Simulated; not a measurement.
# Ba2YbReO6, PBE: a self-consistent calculation at fixed positions

Program: an electronic-structure code (development build), plane waves with its own PAW datasets. The cell is strained, with displaced atoms. It was generated, and needn't be a real material. It carries a charge of -1 e.

## Input

Lengths are in Å, energies in eV and positions fractional. Keys for the starting density, mixing and convergence are left out.

```yaml
crystal:
  lattice:
    - [0.049212, 4.210207, 4.262729]
    - [4.239607, -0.066885, 4.378826]
    - [4.172088, 4.258785, 0.000634]
  atoms:
    - { symbol: Ba, position: [0.245361, 0.237145, 0.258447] }
    - { symbol: Ba, position: [0.745277, 0.748187, 0.759112] }
    - { symbol: Yb, position: [0.494663, 0.507794, 0.480517], spin: -1.8 }
    - { symbol: Re, position: [0.011887, 0.999742, 0.008123], spin: 4.0 }
    - { symbol: O, position: [0.757141, 0.252611, 0.243378] }
    - { symbol: O, position: [0.259688, 0.753026, 0.243617] }
    - { symbol: O, position: [0.25333, 0.75459, 0.750281] }
    - { symbol: O, position: [0.73908, 0.245975, 0.765611] }
    - { symbol: O, position: [0.269161, 0.254559, 0.742628] }
    - { symbol: O, position: [0.753103, 0.753938, 0.249318] }
kpoints:
  mp_grid: { grid: [4, 4, 4], shift: [0.5, 0.0, 0.0] }
magnetization:
  spin_polarized: true
scf:
  occupations: { method: fermi_dirac, width: 0.0117 }
  lower_state_search: "off"
hamiltonian:
  pseudopotentials: { kind: paw }
  xc: pbe
total_charge: -1
basis:
  ecutwfc: 420
```

## Result

- Free energy: -39963.5077 eV per cell, -3996.3508 eV per atom (its zero depends on the PAW datasets)
- Valence electrons: 96
- Spin: collinear
- Total spin moment of the cell: about 2.0 μB

Electrons near each atom are the smooth valence density's integral over a sphere (radii in Å: Ba 1.40, Yb 1.40, Re 1.40, O 0.95). The spheres may overlap, only waves up to 11 Å⁻¹ are summed, and the values aren't ionic charges. The spin moments are the program's own, from other spheres that don't overlap.

| Atom | Electrons | Spin moment, μB |
|---|---|---|
| Ba 1 | 7.39 | 0.01 |
| Ba 2 | 7.39 | 0.01 |
| Yb 3 | 22.77 | -0.53 |
| Re 4 | 13.59 | 1.22 |
| O 5 | 5.73 | 0.06 |
| O 6 | 5.74 | 0.06 |
| O 7 | 5.67 | 0.06 |
| O 8 | 5.63 | 0.05 |
| O 9 | 5.67 | 0.05 |
| O 10 | 5.65 | 0.05 |

Long-wave Fourier components of the smooth valence density, as the integral over the cell of the density times exp(-iG·r), in electrons:

| h k l | d, Å | Re | Im |
|---|---|---|---|
| 0 1 0 | 5.009 | -8.00 | 1.01 |
| 1 1 1 | 4.907 | -9.57 | -3.48 |
| 0 0 1 | 4.904 | -7.83 | -3.01 |
| 1 0 0 | 4.832 | -9.93 | -1.46 |
| 1 1 0 | 4.318 | 29.6 | -1.44 |
| 1 0 1 | 4.267 | 29.3 | 1.61 |
| 0 1 1 | 4.180 | 29.4 | 0.73 |
| 0 1 -1 | 3.076 | 22.6 | -1.90 |
| 1 2 1 | 3.045 | 22.6 | 1.69 |
| 2 1 1 | 2.995 | 22.0 | 1.86 |
| 1 -1 0 | 2.992 | 22.1 | 0.32 |
| 1 1 2 | 2.980 | 21.5 | 2.28 |
| 1 0 -1 | 2.963 | 21.9 | 0.55 |
| 1 2 0 | 2.634 | -7.10 | 0.39 |

This state isn't known to be the ground state.
